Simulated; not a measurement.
# S4Nb2Zn10, r2SCAN: a self-consistent calculation at fixed positions

Program: an electronic-structure code (development build), plane waves with its own PAW datasets. The cell is a known structure type with other elements put in, at an estimated volume. It was generated, and needn't be a real material.

## Input

Lengths are in Å, energies in eV and positions fractional. Keys for the starting density, mixing and convergence are left out.

```yaml
crystal:
  lattice:
    - [4.231302, 0.0, 0.0]
    - [2.115651, -7.820385, 0.0]
    - [0.0, 0.0, -8.520291]
  atoms:
    - { symbol: S, position: [0.7941, 0.4118, 0.75] }
    - { symbol: S, position: [0.2059, 0.5882, 0.25] }
    - { symbol: S, position: [0.0, 0.0, 0.0] }
    - { symbol: S, position: [0.0, 0.0, 0.5] }
    - { symbol: Nb, position: [0.44414, 0.11172, 0.75] }
    - { symbol: Nb, position: [0.55586, 0.88828, 0.25] }
    - { symbol: Zn, position: [0.18537, 0.62926, 0.89151] }
    - { symbol: Zn, position: [0.81463, 0.37074, 0.39151] }
    - { symbol: Zn, position: [0.81463, 0.37074, 0.10849] }
    - { symbol: Zn, position: [0.18537, 0.62926, 0.60849] }
    - { symbol: Zn, position: [0.34295, 0.3141, 0.98612] }
    - { symbol: Zn, position: [0.65705, 0.6859, 0.48612] }
    - { symbol: Zn, position: [0.65705, 0.6859, 0.01388] }
    - { symbol: Zn, position: [0.34295, 0.3141, 0.51388] }
    - { symbol: Zn, position: [0.60411, 0.79178, 0.75] }
    - { symbol: Zn, position: [0.39589, 0.20822, 0.25] }
kpoints:
  mp_grid: { grid: [5, 3, 2], shift: [0.0, 0.0, 0.0] }
magnetization:
  spin_polarized: false
scf:
  occupations: { method: fermi_dirac, width: 0.0361 }
  lower_state_search: "off"
hamiltonian:
  pseudopotentials: { kind: paw }
  xc: r2scan
basis:
  ecutwfc: 500
```

## Result

- Free energy: -45999.0354 eV per cell, -2874.9397 eV per atom (its zero depends on the PAW datasets)
- Energy extrapolated to zero smearing: -45999.0065 eV per cell
- Valence electrons: 170
- k-points at the start of the run: 16
- Spin: not polarised

Electrons near each atom are the smooth valence density's integral over a sphere (radii in Å: S 1.32, Nb 1.40, Zn 1.40). The spheres may overlap, only waves up to 11 Å⁻¹ are summed, and the values aren't ionic charges.

| Atom | Electrons |
|---|---|
| S 1 | 5.14 |
| S 2 | 5.14 |
| S 3 | 5.10 |
| S 4 | 5.10 |
| Nb 5 | 11.08 |
| Nb 6 | 11.08 |
| Zn 7 | 11.35 |
| Zn 8 | 11.35 |
| Zn 9 | 11.35 |
| Zn 10 | 11.35 |
| Zn 11 | 11.49 |
| Zn 12 | 11.49 |
| Zn 13 | 11.49 |
| Zn 14 | 11.49 |
| Zn 15 | 11.45 |
| Zn 16 | 11.45 |

Long-wave Fourier components of the smooth valence density, as its integral over the cell times exp(-iG·r), in electrons:

| h k l | d, Å | Re | Im |
|---|---|---|---|
| 0 1 0 | 7.820 | -23.4 | 0.00 |
| 0 1 1 | 5.761 | -18.1 | 0.00 |
| 0 1 -1 | 5.761 | 18.1 | 0.00 |
| 0 0 2 | 4.260 | 9.29 | 0.00 |
| 1 0 0 | 4.085 | -28.3 | 0.00 |
| 1 1 0 | 4.085 | -28.3 | 0.00 |
| 0 2 0 | 3.910 | -31.7 | 0.00 |
| 0 1 2 | 3.741 | -24.0 | 0.00 |
| 0 1 -2 | 3.741 | -24.0 | 0.00 |
| 1 0 1 | 3.683 | 11.9 | 0.00 |
| 1 0 -1 | 3.683 | -11.9 | 0.00 |
| 1 1 1 | 3.683 | -11.9 | 0.00 |
| 1 1 -1 | 3.683 | 11.9 | 0.00 |
| 0 2 1 | 3.554 | 20.9 | 0.00 |

This state isn't known to be the ground state.
